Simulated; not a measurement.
# I8O8Cl8, PBE: a self-consistent calculation at fixed positions

Program: an electronic-structure code (development build), plane waves with its own PAW datasets. The cell is disordered. It was generated, and needn't be a real material.

## Input

Lengths are in Å, energies in eV and positions fractional. Keys for the starting density, mixing and convergence are left out.

```yaml
crystal:
  lattice:
    - [8.435894, -0.87432, 0.461242]
    - [0.515331, 8.171453, 0.712484]
    - [1.226157, -1.677656, 6.856983]
  atoms:
    - { symbol: I, position: [0.089217, 0.535257, 0.213022] }
    - { symbol: I, position: [0.776676, 0.225523, 0.704646] }
    - { symbol: I, position: [0.349415, 0.827172, 0.17032] }
    - { symbol: I, position: [0.943885, 0.029804, 0.062977] }
    - { symbol: I, position: [0.670374, 0.599759, 0.850593] }
    - { symbol: I, position: [0.336507, 0.658321, 0.743262] }
    - { symbol: I, position: [0.56068, 0.981568, 0.474812] }
    - { symbol: I, position: [0.245458, 0.341335, 0.484891] }
    - { symbol: O, position: [0.410632, 0.401902, 0.063981] }
    - { symbol: O, position: [0.067571, 0.20159, 0.776962] }
    - { symbol: O, position: [0.495198, 0.36982, 0.670983] }
    - { symbol: O, position: [0.836325, 0.716506, 0.18505] }
    - { symbol: O, position: [0.245407, 0.358588, 0.877772] }
    - { symbol: O, position: [0.668731, 0.869263, 0.100312] }
    - { symbol: O, position: [0.977328, 0.257873, 0.358279] }
    - { symbol: O, position: [0.462545, 0.158675, 0.822191] }
    - { symbol: Cl, position: [0.993577, 0.978129, 0.439823] }
    - { symbol: Cl, position: [0.753771, 0.439192, 0.386667] }
    - { symbol: Cl, position: [0.995741, 0.485369, 0.841322] }
    - { symbol: Cl, position: [0.611148, 0.157289, 0.102858] }
    - { symbol: Cl, position: [0.210056, 0.951103, 0.646232] }
    - { symbol: Cl, position: [0.495582, 0.574298, 0.323473] }
    - { symbol: Cl, position: [0.258687, 0.15118, 0.111032] }
    - { symbol: Cl, position: [0.980181, 0.708888, 0.611242] }
kpoints:
  mp_grid: { grid: [3, 3, 3], shift: [0.5, 0.5, 0.5] }
magnetization:
  spin_polarized: false
scf:
  occupations: { method: fermi_dirac }
  lower_state_search: "off"
hamiltonian:
  pseudopotentials: { kind: paw }
  xc: pbe
basis:
  ecutwfc: 420
```

## Result

- Free energy: -73234.7024 eV per cell, -3051.4459 eV per atom (its zero depends on the PAW datasets)
- Energy extrapolated to zero smearing: -73234.2941 eV per cell
- Valence electrons: 240
- k-points at the start of the run: 14
- Spin: not polarised

Electrons near each atom are the smooth valence density's integral over a sphere (radii in Å: I 1.40, O 0.95, Cl 1.28). The spheres may overlap, only waves up to 11 Å⁻¹ are summed, and the values aren't ionic charges.

| Atom | Electrons |
|---|---|
| I 1 | 14.75 |
| I 2 | 14.74 |
| I 3 | 14.88 |
| I 4 | 14.73 |
| I 5 | 14.78 |
| I 6 | 14.86 |
| I 7 | 14.82 |
| I 8 | 14.78 |
| O 9 | 5.22 |
| O 10 | 5.28 |
| O 11 | 5.24 |
| O 12 | 5.22 |
| O 13 | 5.22 |
| O 14 | 5.27 |
| O 15 | 5.30 |
| O 16 | 5.22 |
| Cl 17 | 6.06 |
| Cl 18 | 6.00 |
| Cl 19 | 6.08 |
| Cl 20 | 6.03 |
| Cl 21 | 6.06 |
| Cl 22 | 6.04 |
| Cl 23 | 6.02 |
| Cl 24 | 6.08 |

Long-wave Fourier components of the smooth valence density, as its integral over the cell times exp(-iG·r), in electrons:

| h k l | d, Å | Re | Im |
|---|---|---|---|
| 1 0 0 | 8.232 | -4.09 | -12.5 |
| 0 1 0 | 8.139 | -9.27 | -9.99 |
| 0 0 1 | 6.881 | 3.45 | 3.12 |
| 1 0 1 | 6.056 | -4.37 | -5.91 |
| 1 -1 0 | 5.791 | -2.34 | 25.9 |
| 1 1 0 | 5.784 | 1.65 | 1.01 |
| 0 1 -1 | 5.643 | -15.7 | 25.7 |
| 1 -1 1 | 5.162 | 21.2 | 2.62 |
| 0 1 1 | 4.937 | 14.9 | -2.31 |
| 1 0 -1 | 4.742 | 9.37 | 15.1 |
| 1 1 1 | 4.602 | 10.9 | 16.3 |
| 1 1 -1 | 4.272 | 1.49 | -24.2 |
| 2 0 0 | 4.116 | -0.75 | 4.50 |
| 0 2 0 | 4.069 | 5.55 | -8.43 |

This state isn't known to be the ground state.
